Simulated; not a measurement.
# Co2As2O7, a composed functional: a self-consistent calculation at fixed positions

Program: an electronic-structure code (development build), plane waves with its own PAW datasets. The cell is a known structure type with other elements put in, at an estimated volume. It was generated, and needn't be a real material.

## Input

Lengths are in Å, energies in eV and positions fractional. Keys for the starting density, mixing and convergence are left out.

```yaml
crystal:
  lattice:
    - [-4.639233, 0.0, 0.0]
    - [-0.742103, -4.371585, 3.322702]
    - [-0.742103, 4.371585, 3.322702]
  atoms:
    - { symbol: Co, position: [0.5, 0.3074, 0.6926] }
    - { symbol: Co, position: [0.5, 0.6926, 0.3074] }
    - { symbol: As, position: [0.088, 0.213, 0.213] }
    - { symbol: As, position: [0.912, 0.787, 0.787] }
    - { symbol: O, position: [0.786, 0.369, 0.369] }
    - { symbol: O, position: [0.214, 0.631, 0.631] }
    - { symbol: O, position: [0.272, 0.077, 0.373] }
    - { symbol: O, position: [0.728, 0.627, 0.923] }
    - { symbol: O, position: [0.728, 0.923, 0.627] }
    - { symbol: O, position: [0.272, 0.373, 0.077] }
    - { symbol: O, position: [0.0, 0.0, 0.0] }
kpoints:
  mp_grid: { grid: [4, 4, 4], shift: [0.5, 0.0, 0.0] }
magnetization:
  spin_polarized: false
scf:
  occupations: { method: fermi_dirac }
  lower_state_search: "off"
hamiltonian:
  pseudopotentials: { kind: paw }
  xc:
    exchange: { pbe: { weight: 1.0, kappa: 0.6, mu: 0.153 } }
    correlation: { pbe: { weight: 1.0, beta: 0.0873 } }
basis:
  ecutwfc: 420
```

## Result

- Free energy: -23731.6618 eV per cell, -2157.4238 eV per atom (its zero depends on the PAW datasets)
- Energy extrapolated to zero smearing: -23731.4202 eV per cell
- Valence electrons: 106
- k-points at the start of the run: 20
- Spin: not polarised

Electrons near each atom are the smooth valence density's integral over a sphere (radii in Å: Co 1.39, As 1.40, O 0.95). The spheres may overlap, only waves up to 11 Å⁻¹ are summed, and the values aren't ionic charges.

| Atom | Electrons |
|---|---|
| Co 1 | 15.98 |
| Co 2 | 15.98 |
| As 3 | 18.82 |
| As 4 | 18.82 |
| O 5 | 5.90 |
| O 6 | 5.90 |
| O 7 | 5.89 |
| O 8 | 5.89 |
| O 9 | 5.89 |
| O 10 | 5.89 |
| O 11 | 6.20 |

Long-wave Fourier components of the smooth valence density, as its integral over the cell times exp(-iG·r), in electrons:

| h k l | d, Å | Re | Im |
|---|---|---|---|
| 0 0 1 | 5.291 | -4.79 | 0.00 |
| 0 1 0 | 5.291 | -4.79 | 0.00 |
| 1 0 0 | 4.528 | -3.90 | 0.00 |
| 0 1 -1 | 4.372 | 11.8 | 0.00 |
| 1 0 1 | 3.779 | 1.29 | 0.00 |
| 1 1 0 | 3.779 | 1.29 | 0.00 |
| 0 1 1 | 3.323 | -6.60 | 0.00 |
| 1 0 -1 | 3.178 | 30.5 | 0.00 |
| 1 -1 0 | 3.178 | 30.5 | 0.00 |
| 1 1 -1 | 3.145 | 43.5 | 0.00 |
| 1 -1 1 | 3.145 | 43.5 | 0.00 |
| 1 1 1 | 3.010 | -52.0 | 0.00 |
| 0 1 -2 | 2.669 | 21.0 | 0.00 |
| 0 2 -1 | 2.669 | 21.0 | 0.00 |

This state isn't known to be the ground state.
